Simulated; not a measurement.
# Cu4S2O10, PBE +U: a self-consistent calculation at fixed positions

Program: an electronic-structure code (development build), plane waves with its own PAW datasets. The cell matches entry 9009694 of the Crystallography Open Database, at 1.043 times its volume per atom.

## Input

Lengths are in Å, energies in eV and positions fractional. Keys for the starting density, mixing and convergence are left out.

```yaml
crystal:
  lattice:
    - [4.75132704, 3.20423005, 0.0]
    - [4.75132704, -3.20423005, 0.0]
    - [4.14427275, 0.0, -6.54547275]
  atoms:
    - { symbol: Cu, position: [0.5, 0.0, 0.0] }
    - { symbol: Cu, position: [0.0, 0.5, 0.0] }
    - { symbol: Cu, position: [0.0721, 0.0721, 0.7818] }
    - { symbol: Cu, position: [0.9279, 0.9279, 0.2182] }
    - { symbol: S, position: [0.6024, 0.6024, 0.6843] }
    - { symbol: S, position: [0.3976, 0.3976, 0.3157] }
    - { symbol: O, position: [0.7038, 0.7038, 0.7768] }
    - { symbol: O, position: [0.2962, 0.2962, 0.2232] }
    - { symbol: O, position: [0.2947, 0.2947, 0.5407] }
    - { symbol: O, position: [0.7053, 0.7053, 0.4593] }
    - { symbol: O, position: [0.1514, 0.1514, 0.9783] }
    - { symbol: O, position: [0.8486, 0.8486, 0.0217] }
    - { symbol: O, position: [0.6822, 0.301, 0.7502] }
    - { symbol: O, position: [0.699, 0.3178, 0.2498] }
    - { symbol: O, position: [0.3178, 0.699, 0.2498] }
    - { symbol: O, position: [0.301, 0.6822, 0.7502] }
kpoints:
  mp_grid: { grid: [4, 4, 3], shift: [0.5, 0.5, 0.0] }
magnetization:
  spin_polarized: true
scf:
  occupations: { method: cold, width: 0.2849 }
hamiltonian:
  pseudopotentials: { kind: paw }
  xc: pbe
  hubbard:
    projectors: all-electron-ortho-atomic
    sites: [{ species: Cu, l: d, u_eff: 3.2 }]
basis:
  ecutwfc: 420
```

## Result

- Free energy: -33966.6689 eV per cell, -2122.9168 eV per atom (its zero depends on the PAW datasets)
- Energy extrapolated to zero smearing: -33966.6689 eV per cell
- Valence electrons: 148
- k-points at the start of the run: 16
- Spin: collinear
- Total spin moment of the cell: about 0.0 μB

Electrons near each atom are the smooth valence density's integral over a sphere (radii in Å: Cu 1.40, S 1.32, O 0.95). The spheres may overlap, only waves up to 11 Å⁻¹ are summed, and the values aren't ionic charges. The spin moments are the program's own, from other spheres that don't overlap.

| Atom | Electrons | Spin moment, μB |
|---|---|---|
| Cu 1 | 18.73 | -0.62 |
| Cu 2 | 18.73 | -0.62 |
| Cu 3 | 18.72 | 0.61 |
| Cu 4 | 18.72 | 0.61 |
| S 5 | 9.84 | 0.00 |
| S 6 | 9.84 | 0.00 |
| O 7 | 5.90 | -0.01 |
| O 8 | 5.90 | -0.01 |
| O 9 | 5.96 | 0.01 |
| O 10 | 5.96 | 0.01 |
| O 11 | 5.68 | 0.05 |
| O 12 | 5.68 | 0.05 |
| O 13 | 5.90 | -0.02 |
| O 14 | 5.90 | -0.02 |
| O 15 | 5.90 | -0.02 |
| O 16 | 5.90 | -0.02 |

Long-wave Fourier components of the smooth valence density, as its integral over the cell times exp(-iG·r), in electrons:

| h k l | d, Å | Re | Im |
|---|---|---|---|
| 0 0 1 | 6.545 | 40.7 | 0.00 |
| 0 1 0 | 5.009 | 16.1 | 0.00 |
| 1 0 0 | 5.009 | 16.1 | 0.00 |
| 0 1 1 | 4.831 | 21.1 | 0.00 |
| 1 0 1 | 4.831 | 21.1 | 0.00 |
| 1 1 1 | 4.731 | 9.68 | 0.00 |
| 1 1 0 | 4.014 | -10.6 | 0.00 |
| 1 1 2 | 3.676 | -59.7 | 0.00 |
| 0 1 -1 | 3.459 | 10.3 | 0.00 |
| 1 0 -1 | 3.459 | 10.3 | 0.00 |
| 0 1 2 | 3.288 | -7.53 | 0.00 |
| 1 0 2 | 3.288 | -7.53 | 0.00 |
| 0 0 2 | 3.273 | -11.4 | 0.00 |
| 1 -1 0 | 3.204 | 19.1 | 0.00 |

This state isn't known to be the ground state.
